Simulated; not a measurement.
# Pt2, a composed functional: a self-consistent calculation at fixed positions

Program: an electronic-structure code (development build), plane waves with its own PAW datasets. The cell is strained, with displaced atoms. It was generated, and needn't be a real material.

## Input

Lengths are in Å, energies in eV and positions fractional. Keys for the starting density, mixing and convergence are left out.

```yaml
crystal:
  lattice:
    - [-1.951728, 0.007486, 1.920115]
    - [1.948706, -0.029635, 1.917093]
    - [-0.037121, 3.908611, -0.022148]
  atoms:
    - { symbol: Pt, position: [0.004274, 0.971105, 0.029727] }
    - { symbol: Pt, position: [0.618512, 0.494492, 0.491346] }
kpoints:
  mp_grid: { grid: [7, 7, 5], shift: [0.0, 0.0, 0.5] }
magnetization:
  spin_polarized: false
scf:
  occupations: { method: fermi_dirac, width: 0.0167 }
  lower_state_search: "off"
hamiltonian:
  pseudopotentials: { kind: paw }
  xc: { exchange: r2scan, correlation: pbe }
basis:
  ecutwfc: 500
```

## Result

- Free energy: -25069.3319 eV per cell, -12534.6660 eV per atom (its zero depends on the PAW datasets)
- Energy extrapolated to zero smearing: -25069.3305 eV per cell
- Valence electrons: 36
- k-points at the start of the run: 123
- Spin: not polarised

Electrons near each atom are the smooth valence density's integral over a sphere (radii in Å: Pt 1.40). The spheres may overlap, only waves up to 11 Å⁻¹ are summed, and the values aren't ionic charges.

| Atom | Electrons |
|---|---|
| Pt 1 | 17.30 |
| Pt 2 | 17.30 |

Long-wave Fourier components of the smooth valence density, as its integral over the cell times exp(-iG·r), in electrons:

| h k l | d, Å | Re | Im |
|---|---|---|---|
| 0 0 1 | 3.908 | -0.21 | -3.17 |
| 1 0 0 | 2.737 | 2.63 | 6.47 |
| 0 1 0 | 2.733 | -0.16 | 1.45 |
| 0 1 -1 | 2.263 | 15.1 | 2.65 |
| 1 0 1 | 2.248 | 13.4 | -6.53 |
| 1 0 -1 | 2.237 | 12.9 | -4.27 |
| 0 1 1 | 2.217 | 15.1 | 0.63 |
| 0 0 2 | 1.954 | 11.8 | -1.57 |
| 1 -1 0 | 1.950 | 10.3 | -5.56 |
| 1 1 0 | 1.919 | 10.4 | -2.95 |
| 1 -1 1 | 1.758 | 0.86 | 1.38 |
| 1 -1 -1 | 1.732 | 1.59 | 3.48 |
| 1 1 -1 | 1.730 | 1.07 | 4.96 |
| 1 1 1 | 1.714 | 0.97 | 2.72 |

This state isn't known to be the ground state.
